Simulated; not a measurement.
# Cu4Ge4Er3, PBE: a self-consistent calculation at fixed positions

Program: an electronic-structure code (development build), plane waves with its own PAW datasets. The cell is disordered. It was generated, and needn't be a real material.

## Input

Lengths are in Å, energies in eV and positions fractional. Keys for the starting density, mixing and convergence are left out.

```yaml
crystal:
  lattice:
    - [6.022068, -0.103079, -0.723085]
    - [0.090727, 4.514028, -0.869024]
    - [0.315463, -0.325822, 7.049899]
  atoms:
    - { symbol: Cu, position: [0.413475, 0.959798, 0.561216] }
    - { symbol: Cu, position: [0.469145, 0.418, 0.450993] }
    - { symbol: Cu, position: [0.268034, 0.54201, 0.748123] }
    - { symbol: Cu, position: [0.96378, 0.19324, 0.205012] }
    - { symbol: Ge, position: [0.337157, 0.028009, 0.187909] }
    - { symbol: Ge, position: [0.236079, 0.064459, 0.876196] }
    - { symbol: Ge, position: [0.143888, 0.655402, 0.346786] }
    - { symbol: Ge, position: [0.583945, 0.250914, 0.946976] }
    - { symbol: Er, position: [0.947021, 0.122664, 0.58478] }
    - { symbol: Er, position: [0.713375, 0.696249, 0.790388] }
    - { symbol: Er, position: [0.709493, 0.711629, 0.232974] }
kpoints:
  mp_grid: { grid: [3, 4, 3], shift: [0.5, 0.0, 0.0] }
magnetization:
  spin_polarized: false
scf:
  occupations: { method: fermi_dirac }
  lower_state_search: "off"
hamiltonian:
  pseudopotentials: { kind: paw }
  xc: pbe
basis:
  ecutwfc: 420
```

## Result

- Free energy: -79936.6616 eV per cell, -7266.9692 eV per atom (its zero depends on the PAW datasets)
- Energy extrapolated to zero smearing: -79935.8918 eV per cell
- Valence electrons: 198
- k-points at the start of the run: 19
- Spin: not polarised

Electrons near each atom are the smooth valence density's integral over a sphere (radii in Å: Cu 1.40, Ge 1.40, Er 1.40). The spheres may overlap, only waves up to 11 Å⁻¹ are summed, and the values aren't ionic charges.

| Atom | Electrons |
|---|---|
| Cu 1 | 18.81 |
| Cu 2 | 18.84 |
| Cu 3 | 18.65 |
| Cu 4 | 18.67 |
| Ge 5 | 13.29 |
| Ge 6 | 13.44 |
| Ge 7 | 13.24 |
| Ge 8 | 13.32 |
| Er 9 | 20.24 |
| Er 10 | 20.25 |
| Er 11 | 20.35 |

Long-wave Fourier components of the smooth valence density, as its integral over the cell times exp(-iG·r), in electrons:

| h k l | d, Å | Re | Im |
|---|---|---|---|
| 0 0 1 | 6.853 | -20.2 | 2.38 |
| 1 0 0 | 6.049 | -16.7 | -8.72 |
| 1 0 -1 | 4.701 | -7.44 | 24.2 |
| 0 1 0 | 4.471 | 9.46 | -2.25 |
| 1 0 1 | 4.386 | 11.8 | 0.43 |
| 0 1 -1 | 4.219 | 6.45 | -0.23 |
| 1 1 0 | 3.610 | 0.52 | -21.6 |
| 1 -1 0 | 3.581 | 24.2 | 5.25 |
| 1 1 -1 | 3.546 | -7.54 | -9.00 |
| 0 0 2 | 3.427 | -28.9 | -0.56 |
| 0 1 1 | 3.401 | -0.44 | -7.89 |
| 1 -1 1 | 3.381 | -3.01 | -15.1 |
| 0 1 -2 | 3.087 | 29.8 | -2.47 |
| 1 0 -2 | 3.075 | -29.1 | 7.48 |

This state isn't known to be the ground state.
